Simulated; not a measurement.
# Y2O4Cu2, BLYP: a self-consistent calculation at fixed positions

Program: an electronic-structure code (development build), plane waves with its own PAW datasets. The cell matches entry 1531596 of the Crystallography Open Database, at 1.007 times its volume per atom.

## Input

Lengths are in Å, energies in eV and positions fractional. Keys for the starting density, mixing and convergence are left out.

```yaml
crystal:
  lattice:
    - [1.773349, 3.071527, 0.0]
    - [-1.773349, 3.071527, 0.0]
    - [0.0, 0.0, 11.428774]
  atoms:
    - { symbol: "Y", position: [0.0, 0.0, 0.0] }
    - { symbol: "Y", position: [0.0, 0.0, 0.5] }
    - { symbol: O, position: [0.3333, 0.3334, 0.0905] }
    - { symbol: O, position: [0.6666, 0.6667, 0.5905] }
    - { symbol: O, position: [0.3333, 0.3334, 0.4095] }
    - { symbol: O, position: [0.6667, 0.6667, 0.9095] }
    - { symbol: Cu, position: [0.3333, 0.3334, 0.25] }
    - { symbol: Cu, position: [0.6666, 0.6667, 0.75] }
kpoints:
  mp_grid: { grid: [6, 6, 2], shift: [0.0, 0.0, 0.5] }
magnetization:
  spin_polarized: false
scf:
  occupations: { method: fermi_dirac, width: 0.1001 }
  lower_state_search: "off"
hamiltonian:
  pseudopotentials: { kind: paw }
  xc: blyp
basis:
  ecutwfc: 420
```

## Result

- Free energy: -23278.9055 eV per cell, -2909.8632 eV per atom (its zero depends on the PAW datasets)
- Energy extrapolated to zero smearing: -23278.9055 eV per cell
- Valence electrons: 84
- k-points at the start of the run: 36
- Spin: not polarised

Electrons near each atom are the smooth valence density's integral over a sphere (radii in Å: Y 1.40, O 0.95, Cu 1.40). The spheres may overlap, only waves up to 11 Å⁻¹ are summed, and the values aren't ionic charges.

| Atom | Electrons |
|---|---|
| Y 1 | 9.00 |
| Y 2 | 9.00 |
| O 3 | 5.76 |
| O 4 | 5.76 |
| O 5 | 5.76 |
| O 6 | 5.76 |
| Cu 7 | 19.05 |
| Cu 8 | 19.05 |

Long-wave Fourier components of the smooth valence density, as its integral over the cell times exp(-iG·r), in electrons:

| h k l | d, Å | Re | Im |
|---|---|---|---|
| 0 0 2 | 5.714 | -8.37 | 0.00 |
| 0 1 0 | 3.071 | -13.2 | 0.01 |
| 1 0 0 | 3.071 | -13.2 | -0.01 |
| 1 1 0 | 3.071 | -13.2 | 0.00 |
| 0 1 1 | 2.966 | -33.4 | 0.01 |
| 0 1 -1 | 2.966 | 33.4 | -0.01 |
| 1 0 1 | 2.966 | -33.4 | -0.01 |
| 1 0 -1 | 2.966 | 33.4 | 0.01 |
| 1 1 1 | 2.966 | 33.4 | 0.00 |
| 1 1 -1 | 2.966 | -33.4 | 0.00 |
| 0 0 4 | 2.857 | 27.4 | 0.00 |
| 0 1 2 | 2.705 | 19.6 | 0.00 |
| 0 1 -2 | 2.705 | 19.6 | 0.00 |
| 1 0 2 | 2.705 | 19.6 | 0.01 |

This state isn't known to be the ground state.
